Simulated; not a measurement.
# OF2, LC-ωPBE: a self-consistent calculation at fixed positions

Program: an electronic-structure code (development build), plane waves with its own PAW datasets. The system is an isolated atom, molecule or cluster in a periodic box.

## Input

Lengths are in Å, energies in eV and positions fractional. Keys for the starting density, mixing and convergence are left out.

```yaml
crystal:
  lattice:
    - [12.525662, 0.0, 0.0]
    - [0.0, 13.535353, 0.0]
    - [0.0, 0.0, 13.110066]
  atoms:
    - { symbol: O, position: [0.477023957, 0.481438163, 0.544240214] }
    - { symbol: F, position: [0.522976043, 0.558560395, 0.529187801] }
    - { symbol: F, position: [0.481294993, 0.441439605, 0.455759786] }
kpoints:
  mp_grid: { grid: [1, 1, 1], shift: [0, 0, 0] }
magnetization:
  spin_polarized: false
scf:
  occupations: { method: cold, width: 0.0965 }
hamiltonian:
  pseudopotentials: { kind: paw }
  xc: lc_wpbe
basis:
  ecutwfc: 420
```

## Result

- Free energy: -2177.3969 eV per cell, -725.7990 eV per atom (its zero depends on the PAW datasets)
- Valence electrons: 20
- k-points at the start of the run: 1
- Spin: not polarised

Electrons near each atom are the smooth valence density's integral over a sphere (radii in Å: O 0.95, F 0.96). The spheres may overlap, only waves up to 11 Å⁻¹ are summed, and the values aren't ionic charges.

| Atom | Electrons |
|---|---|
| O 1 | 6.47 |
| F 2 | 7.15 |
| F 3 | 6.96 |

Long-wave Fourier components of the smooth valence density, as its integral over the cell times exp(-iG·r), in electrons:

| h k l | d, Å | Re | Im |
|---|---|---|---|
| 0 1 0 | 13.535 | -18.7 | -0.70 |
| 0 0 1 | 13.110 | -19.0 | 0.96 |
| 1 0 0 | 12.526 | -19.4 | -0.66 |
| 0 1 1 | 9.417 | 16.9 | -0.37 |
| 0 1 -1 | 9.417 | 18.8 | 1.58 |
| 1 1 0 | 9.193 | 17.5 | 1.34 |
| 1 -1 0 | 9.193 | 18.9 | -0.03 |
| 1 0 1 | 9.056 | 18.4 | -0.32 |
| 1 0 -1 | 9.056 | 18.7 | 1.52 |
| 1 1 1 | 7.527 | -15.6 | -0.27 |
| 1 1 -1 | 7.527 | -17.7 | -2.11 |
| 1 -1 1 | 7.527 | -18.8 | 0.94 |
| 1 -1 -1 | 7.527 | -17.3 | -0.95 |
| 0 2 0 | 6.768 | 15.2 | 1.31 |

This state isn't known to be the ground state.
